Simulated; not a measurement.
# Si2YOs2, a composed functional: a self-consistent calculation at fixed positions

Program: an electronic-structure code (development build), plane waves with its own PAW datasets. The cell is a known structure type with other elements put in, then strained and with its atoms displaced. It was generated, and needn't be a real material.

## Input

Lengths are in Å, energies in eV and positions fractional. Keys for the starting density, mixing and convergence are left out.

```yaml
crystal:
  lattice:
    - [-0.001328, 4.200206, -0.000969]
    - [4.198391, -0.001328, -0.0013]
    - [2.100053, 2.100573, -4.921835]
  atoms:
    - { symbol: Si, position: [0.350329, 0.387943, 0.270167] }
    - { symbol: Si, position: [0.620035, 0.647973, 0.739108] }
    - { symbol: "Y", position: [0.006651, 0.001764, 0.994925] }
    - { symbol: Os, position: [0.729239, 0.252741, 0.503564] }
    - { symbol: Os, position: [0.257123, 0.762175, 0.48048] }
kpoints:
  mp_grid: { grid: [3, 3, 3], shift: [0, 0, 0] }
magnetization:
  spin_polarized: false
scf:
  occupations: { method: fermi_dirac }
hamiltonian:
  pseudopotentials: { kind: paw }
  xc: { preset: r2scan0, exx: 0.374 }
basis:
  ecutwfc: 500
```

## Result

The hybrid ran on the mesh above. Its free energy and density were then corrected to a 5×5×4 mesh, by adding the change that an r2SCAN run showed between the two meshes.

- Free energy: -27924.1960 eV per cell, -5584.8392 eV per atom (its zero depends on the PAW datasets)
- Valence electrons: 51
- k-points at the start of the run: 14
- Spin: not polarised

Electrons near each atom are the smooth valence density's integral over a sphere (radii in Å: Si 1.40, Y 1.40, Os 1.40). The spheres may overlap, only waves up to 11 Å⁻¹ are summed, and the values aren't ionic charges.

| Atom | Electrons |
|---|---|
| Si 1 | 4.14 |
| Si 2 | 3.91 |
| Y 3 | 8.71 |
| Os 4 | 15.18 |
| Os 5 | 15.19 |

Long-wave Fourier components of the smooth valence density, as its integral over the cell times exp(-iG·r), in electrons:

| h k l | d, Å | Re | Im |
|---|---|---|---|
| 0 0 1 | 4.921 | -18.3 | -1.04 |
| 1 0 1 | 3.864 | 4.47 | -0.20 |
| 0 1 1 | 3.862 | 5.26 | 0.49 |
| 1 0 0 | 3.862 | 2.21 | -0.61 |
| 0 1 0 | 3.861 | 4.84 | 0.18 |
| 1 -1 0 | 2.970 | -10.9 | -1.33 |
| 1 1 1 | 2.968 | -10.9 | -1.08 |
| 1 0 2 | 2.586 | 6.18 | 0.26 |
| 0 1 2 | 2.586 | 3.53 | -0.05 |
| 1 0 -1 | 2.585 | 7.74 | -0.21 |
| 0 1 -1 | 2.584 | 3.73 | -0.13 |
| 1 -1 -1 | 2.543 | 18.8 | 0.27 |
| 1 -1 1 | 2.543 | 18.8 | 2.04 |
| 1 1 2 | 2.543 | 18.9 | 1.51 |

This state isn't known to be the ground state.
